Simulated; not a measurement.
# Cd6Cs2Ge2, a composed functional: a self-consistent calculation at fixed positions

Program: an electronic-structure code (development build), plane waves with its own PAW datasets. The cell is a slab in vacuum. It was generated, and needn't be a real material.

## Input

Lengths are in Å, energies in eV and positions fractional. Keys for the starting density, mixing and convergence are left out.

```yaml
crystal:
  lattice:
    - [5.20331, 0.0, 0.0]
    - [0.243618, 5.389643, 0.0]
    - [0.0, 0.0, 25.43914162]
  atoms:
    - { symbol: Cd, position: [0.956787, 0.559937, 0.34650339] }
    - { symbol: Cd, position: [0.022682, 0.502181, 0.54006735] }
    - { symbol: Cd, position: [0.499325, 0.022373, 0.33413077] }
    - { symbol: Cd, position: [0.511022, 0.947681, 0.55646062] }
    - { symbol: Cd, position: [0.488982, 0.487773, 0.44507649] }
    - { symbol: Cd, position: [0.548816, 0.484353, 0.64531605] }
    - { symbol: Cs, position: [0.997552, 0.001886, 0.44309409] }
    - { symbol: Cs, position: [0.994246, 0.964058, 0.66586923] }
    - { symbol: Ge, position: [0.510503, 0.466254, 0.33538708] }
    - { symbol: Ge, position: [0.557186, 0.466817, 0.55956468] }
kpoints:
  mp_grid: { grid: [4, 4, 1], shift: [0.5, 0.0, 0.0] }
magnetization:
  spin_polarized: false
scf:
  occupations: { method: fermi_dirac }
  lower_state_search: "off"
hamiltonian:
  pseudopotentials: { kind: paw }
  xc: { exchange: rpbe, correlation: pbe }
efield:
  axis: 3
  dipole_correction: true
basis:
  ecutwfc: 420
```

## Result

- Free energy: -69534.4221 eV per cell, -6953.4422 eV per atom (its zero depends on the PAW datasets)
- Energy extrapolated to zero smearing: -69534.3154 eV per cell
- Valence electrons: 166
- k-points at the start of the run: 8
- Spin: not polarised

Electrons near each atom are the smooth valence density's integral over a sphere (radii in Å: Cd 1.40, Cs 1.40, Ge 1.40). The spheres may overlap, only waves up to 11 Å⁻¹ are summed, and the values aren't ionic charges.

| Atom | Electrons |
|---|---|
| Cd 1 | 18.73 |
| Cd 2 | 18.76 |
| Cd 3 | 18.74 |
| Cd 4 | 18.71 |
| Cd 5 | 18.65 |
| Cd 6 | 18.95 |
| Cs 7 | 6.72 |
| Cs 8 | 6.70 |
| Ge 9 | 12.98 |
| Ge 10 | 13.27 |

Long-wave Fourier components of the smooth valence density, as its integral over the cell times exp(-iG·r), in electrons:

| h k l | d, Å | Re | Im |
|---|---|---|---|
| 0 0 1 | 25.439 | -123 | -15.0 |
| 0 0 2 | 12.720 | 31.3 | 7.52 |
| 0 0 3 | 8.480 | 33.4 | 20.5 |
| 0 0 4 | 6.360 | -31.4 | -44.6 |
| 0 1 0 | 5.390 | -46.8 | 2.92 |
| 0 1 1 | 5.273 | 37.0 | -1.79 |
| 0 1 -1 | 5.273 | 37.8 | -3.25 |
| 1 0 0 | 5.198 | -46.1 | 12.7 |
| 1 0 1 | 5.093 | 31.5 | -6.45 |
| 1 0 -1 | 5.093 | 34.8 | -9.41 |
| 0 0 5 | 5.088 | -10.1 | 42.7 |
| 0 1 2 | 4.963 | -14.7 | 1.25 |
| 0 1 -2 | 4.963 | -16.3 | 1.69 |
| 1 0 2 | 4.812 | -1.91 | 1.93 |

This state isn't known to be the ground state.
